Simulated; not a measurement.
# Zn4Th2, r2SCAN: a self-consistent calculation at fixed positions

Program: an electronic-structure code (development build), plane waves with its own PAW datasets. The cell is a known structure type with other elements put in, then strained and with its atoms displaced. It was generated, and needn't be a real material.

## Input

Lengths are in Å, energies in eV and positions fractional. Keys for the starting density, mixing and convergence are left out.

```yaml
crystal:
  lattice:
    - [3.846393, 0.105809, 0.037118]
    - [0.105809, 4.075667, -0.129056]
    - [0.076831, -0.267134, 7.894921]
  atoms:
    - { symbol: Zn, position: [0.068283, 0.04441, 0.014494] }
    - { symbol: Zn, position: [0.525896, 0.359381, 0.989653] }
    - { symbol: Zn, position: [0.5758, 0.02376, 0.606125] }
    - { symbol: Zn, position: [0.075471, 0.534882, 0.375977] }
    - { symbol: Th, position: [0.439943, 0.034294, 0.280784] }
    - { symbol: Th, position: [0.958916, 0.542514, 0.710402] }
kpoints:
  mp_grid: { grid: [5, 5, 3], shift: [0.5, 0.0, 0.0] }
magnetization:
  spin_polarized: false
scf:
  occupations: { method: fermi_dirac }
  lower_state_search: "off"
hamiltonian:
  pseudopotentials: { kind: paw }
  xc: r2scan
basis:
  ecutwfc: 500
```

## Result

- Free energy: -39787.5946 eV per cell, -6631.2658 eV per atom (its zero depends on the PAW datasets)
- Energy extrapolated to zero smearing: -39787.5245 eV per cell
- Valence electrons: 72
- k-points at the start of the run: 38
- Spin: not polarised

Electrons near each atom are the smooth valence density's integral over a sphere (radii in Å: Zn 1.40, Th 1.40). The spheres may overlap, only waves up to 11 Å⁻¹ are summed, and the values aren't ionic charges.

| Atom | Electrons |
|---|---|
| Zn 1 | 11.64 |
| Zn 2 | 11.56 |
| Zn 3 | 11.71 |
| Zn 4 | 11.76 |
| Th 5 | 8.85 |
| Th 6 | 8.68 |

Long-wave Fourier components of the smooth valence density, as the integral over the cell of the density times exp(-iG·r), in electrons:

| h k l | d, Å | Re | Im |
|---|---|---|---|
| 0 0 1 | 7.881 | 1.17 | -1.39 |
| 0 1 0 | 4.064 | 3.42 | -9.28 |
| 0 0 2 | 3.941 | 10.7 | -0.87 |
| 1 0 0 | 3.842 | -0.57 | -3.10 |
| 0 1 -1 | 3.714 | 2.58 | -10.9 |
| 0 1 1 | 3.519 | 2.60 | -8.87 |
| 1 0 1 | 3.483 | -9.54 | -5.53 |
| 1 0 -1 | 3.424 | 8.54 | 0.52 |
| 0 1 -2 | 2.928 | 6.10 | 6.28 |
| 1 1 0 | 2.871 | -7.32 | 9.69 |
| 1 0 2 | 2.781 | 5.09 | 8.32 |
| 0 1 2 | 2.740 | 2.24 | -23.6 |
| 1 1 -1 | 2.724 | 23.3 | -7.31 |
| 1 0 -2 | 2.721 | -9.46 | -9.92 |

This state isn't known to be the ground state.
